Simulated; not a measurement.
# Cu4Sr2O6, PBE +U: a self-consistent calculation at fixed positions

Program: an electronic-structure code (development build), plane waves with its own PAW datasets. The cell matches entry 1532418 of the Crystallography Open Database, at 1.004 times its volume per atom.

## Input

Lengths are in Å, energies in eV and positions fractional. Keys for the starting density, mixing and convergence are left out.

```yaml
crystal:
  lattice:
    - [10.63633186, 0.0, 0.0]
    - [0.0, 3.88855897, 0.0]
    - [0.0, 0.0, 3.28360971]
  atoms:
    - { symbol: Cu, position: [0.072, 0.75, 0.72] }
    - { symbol: Cu, position: [0.428, 0.75, 0.72] }
    - { symbol: Cu, position: [0.572, 0.25, 0.28] }
    - { symbol: Cu, position: [0.928, 0.25, 0.28] }
    - { symbol: Sr, position: [0.25, 0.25, 0.245] }
    - { symbol: Sr, position: [0.75, 0.75, 0.755] }
    - { symbol: O, position: [0.064, 0.25, 0.753] }
    - { symbol: O, position: [0.436, 0.25, 0.753] }
    - { symbol: O, position: [0.564, 0.75, 0.247] }
    - { symbol: O, position: [0.936, 0.75, 0.247] }
    - { symbol: O, position: [0.25, 0.75, 0.387] }
    - { symbol: O, position: [0.75, 0.25, 0.613] }
kpoints:
  mp_grid: { grid: [2, 5, 6], shift: [0.0, 0.0, 0.5] }
magnetization:
  spin_polarized: true
scf:
  occupations: { method: fermi_dirac }
hamiltonian:
  pseudopotentials: { kind: paw }
  xc: pbe
  hubbard:
    projectors: atomic
    sites:
      - { species: Cu, l: d, u_eff: 6.36 }
      - { species: O, l: p, u_eff: 1.73 }
basis:
  ecutwfc: 420
```

## Result

- Free energy: -36981.7684 eV per cell, -3081.8140 eV per atom (its zero depends on the PAW datasets)
- Energy extrapolated to zero smearing: -36981.6993 eV per cell
- Valence electrons: 132
- k-points at the start of the run: 18
- Spin: collinear
- Total spin moment of the cell: about 3.6 μB

Electrons near each atom are the smooth valence density's integral over a sphere (radii in Å: Cu 1.40, Sr 1.40, O 0.95). The spheres may overlap, only waves up to 11 Å⁻¹ are summed, and the values aren't ionic charges. The spin moments are the program's own, from other spheres that don't overlap.

| Atom | Electrons | Spin moment, μB |
|---|---|---|
| Cu 1 | 18.79 | 0.47 |
| Cu 2 | 18.79 | 0.47 |
| Cu 3 | 18.79 | 0.47 |
| Cu 4 | 18.79 | 0.47 |
| Sr 5 | 8.72 | 0.04 |
| Sr 6 | 8.72 | 0.04 |
| O 7 | 5.69 | 0.22 |
| O 8 | 5.69 | 0.22 |
| O 9 | 5.69 | 0.22 |
| O 10 | 5.69 | 0.22 |
| O 11 | 5.76 | 0.32 |
| O 12 | 5.76 | 0.32 |

Long-wave Fourier components of the smooth valence density, as its integral over the cell times exp(-iG·r), in electrons:

| h k l | d, Å | Re | Im |
|---|---|---|---|
| 2 0 0 | 5.318 | 31.7 | 0.00 |
| 1 1 0 | 3.652 | 18.0 | 0.00 |
| 1 -1 0 | 3.652 | -18.0 | 0.00 |
| 0 0 1 | 3.284 | -17.8 | 0.00 |
| 1 0 1 | 3.138 | 16.5 | 0.00 |
| 1 0 -1 | 3.138 | -16.5 | 0.00 |
| 2 0 1 | 2.794 | -0.04 | 0.00 |
| 2 0 -1 | 2.794 | -0.04 | 0.00 |
| 4 0 0 | 2.659 | 2.70 | 0.00 |
| 3 1 0 | 2.620 | 37.5 | 0.00 |
| 3 -1 0 | 2.620 | -37.5 | 0.00 |
| 0 1 1 | 2.509 | -38.7 | 0.00 |
| 0 1 -1 | 2.509 | 38.7 | 0.00 |
| 1 1 1 | 2.442 | -10.5 | 0.00 |

This state isn't known to be the ground state.
